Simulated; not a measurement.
# La2Rh6B2, r2SCAN: a self-consistent calculation at fixed positions

Program: an electronic-structure code (development build), plane waves with its own PAW datasets. The cell is strained, with displaced atoms. It was generated, and needn't be a real material.

## Input

Lengths are in Å, energies in eV and positions fractional. Keys for the starting density, mixing and convergence are left out.

```yaml
crystal:
  lattice:
    - [4.264058, 0.003039, -4.265939]
    - [0.001683, 4.263755, -0.001356]
    - [4.262772, 0.000327, 4.264653]
  atoms:
    - { symbol: La, position: [0.969797, 0.993854, 0.015398] }
    - { symbol: La, position: [0.538934, 0.97988, 0.552675] }
    - { symbol: Rh, position: [0.266805, 0.529988, 0.746023] }
    - { symbol: Rh, position: [0.731502, 0.525596, 0.233087] }
    - { symbol: Rh, position: [0.982256, 0.011778, 0.479622] }
    - { symbol: Rh, position: [0.500874, 0.924654, 0.014207] }
    - { symbol: Rh, position: [0.247602, 0.476208, 0.262452] }
    - { symbol: Rh, position: [0.751549, 0.473656, 0.75968] }
    - { symbol: B, position: [0.008398, 0.503845, 0.480366] }
    - { symbol: B, position: [0.494764, 0.510905, 0.014127] }
kpoints:
  mp_grid: { grid: [3, 4, 3], shift: [0.5, 0.0, 0.5] }
magnetization:
  spin_polarized: false
scf:
  occupations: { method: fermi_dirac, width: 0.0433 }
  lower_state_search: "off"
hamiltonian:
  pseudopotentials: { kind: paw }
  xc: r2scan
basis:
  ecutwfc: 500
```

## Result

- Free energy: -51338.8132 eV per cell, -5133.8813 eV per atom (its zero depends on the PAW datasets)
- Energy extrapolated to zero smearing: -51338.7825 eV per cell
- Valence electrons: 130
- k-points at the start of the run: 19
- Spin: not polarised

Electrons near each atom are the smooth valence density's integral over a sphere (radii in Å: La 1.40, Rh 1.40, B 1.15). The spheres may overlap, only waves up to 11 Å⁻¹ are summed, and the values aren't ionic charges.

| Atom | Electrons |
|---|---|
| La 1 | 8.41 |
| La 2 | 8.48 |
| Rh 3 | 16.42 |
| Rh 4 | 16.66 |
| Rh 5 | 16.51 |
| Rh 6 | 16.79 |
| Rh 7 | 16.51 |
| Rh 8 | 16.51 |
| B 9 | 3.21 |
| B 10 | 3.87 |

Long-wave Fourier components of the smooth valence density, as its integral over the cell times exp(-iG·r), in electrons:

| h k l | d, Å | Re | Im |
|---|---|---|---|
| 1 0 0 | 6.032 | -2.97 | 5.10 |
| 0 0 1 | 6.030 | 1.43 | -1.79 |
| 1 0 -1 | 4.265 | -18.1 | 5.19 |
| 0 1 0 | 4.264 | -18.8 | 6.88 |
| 1 0 1 | 4.263 | -18.9 | -1.19 |
| 1 1 0 | 3.483 | 4.09 | -3.72 |
| 0 1 1 | 3.482 | -1.71 | 5.22 |
| 0 1 -1 | 3.481 | -1.84 | 7.24 |
| 1 -1 0 | 3.480 | 3.27 | 11.2 |
| 1 1 -1 | 3.016 | -9.58 | -12.8 |
| 1 1 1 | 3.016 | -10.0 | -3.02 |
| 2 0 0 | 3.016 | -11.4 | 1.44 |
| 0 0 2 | 3.015 | -11.9 | -2.21 |
| 1 -1 -1 | 3.014 | -10.2 | 8.72 |

This state isn't known to be the ground state.
